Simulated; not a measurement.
# Si4O2N4, PBE: a self-consistent calculation at fixed positions

Program: an electronic-structure code (development build), plane waves with its own PAW datasets. The cell is strained, with displaced atoms. It was generated, and needn't be a real material.

## Input

Lengths are in Å, energies in eV and positions fractional. Keys for the starting density, mixing and convergence are left out.

```yaml
crystal:
  lattice:
    - [4.553056, 2.83988, 0.086496]
    - [4.487167, -2.733876, 0.023234]
    - [-0.060188, -0.055826, -4.874034]
  atoms:
    - { symbol: Si, position: [0.353472, 0.026808, 0.725638] }
    - { symbol: Si, position: [0.665501, 0.953802, 0.22055] }
    - { symbol: Si, position: [0.939336, 0.709434, 0.741117] }
    - { symbol: Si, position: [0.031537, 0.336064, 0.2371] }
    - { symbol: O, position: [0.192452, 0.795456, 0.788208] }
    - { symbol: O, position: [0.780338, 0.209574, 0.28244] }
    - { symbol: "N", position: [0.342102, 0.104882, 0.409449] }
    - { symbol: "N", position: [0.669114, 0.907284, 0.862922] }
    - { symbol: "N", position: [0.869532, 0.688615, 0.340367] }
    - { symbol: "N", position: [0.100236, 0.313767, 0.865318] }
kpoints:
  mp_grid: { grid: [4, 4, 4], shift: [0.0, 0.5, 0.5] }
magnetization:
  spin_polarized: false
scf:
  occupations: { method: fermi_dirac }
  lower_state_search: "off"
hamiltonian:
  pseudopotentials: { kind: paw }
  xc: pbe
basis:
  ecutwfc: 420
```

## Result

- Free energy: -5220.1581 eV per cell, -522.0158 eV per atom (its zero depends on the PAW datasets)
- Energy extrapolated to zero smearing: -5220.1581 eV per cell
- Valence electrons: 48
- k-points at the start of the run: 32
- Spin: not polarised

Electrons near each atom are the smooth valence density's integral over a sphere (radii in Å: Si 1.40, O 0.95, N 1.02). The spheres may overlap, only waves up to 11 Å⁻¹ are summed, and the values aren't ionic charges.

| Atom | Electrons |
|---|---|
| Si 1 | 6.35 |
| Si 2 | 6.44 |
| Si 3 | 5.97 |
| Si 4 | 5.15 |
| O 5 | 5.87 |
| O 6 | 5.82 |
| N 7 | 5.38 |
| N 8 | 5.61 |
| N 9 | 5.47 |
| N 10 | 5.17 |

Long-wave Fourier components of the smooth valence density, as its integral over the cell times exp(-iG·r), in electrons:

| h k l | d, Å | Re | Im |
|---|---|---|---|
| 0 0 1 | 4.872 | 0.00 | 0.53 |
| 1 0 0 | 4.792 | 6.73 | 1.58 |
| 0 1 0 | 4.694 | 9.15 | 0.13 |
| 1 1 0 | 4.518 | -10.4 | 0.83 |
| 1 0 -1 | 3.473 | -8.83 | -0.17 |
| 0 1 1 | 3.391 | -8.56 | 2.50 |
| 0 1 -1 | 3.370 | 7.18 | -0.31 |
| 1 0 1 | 3.363 | 11.7 | 0.57 |
| 1 1 -1 | 3.353 | 0.40 | 0.40 |
| 1 1 1 | 3.274 | 1.02 | 0.32 |
| 1 -1 0 | 2.786 | -5.07 | -0.52 |
| 2 1 0 | 2.676 | -4.10 | -0.98 |
| 1 2 0 | 2.624 | -6.13 | 0.68 |
| 1 -1 -1 | 2.442 | 2.42 | 7.18 |

This state isn't known to be the ground state.
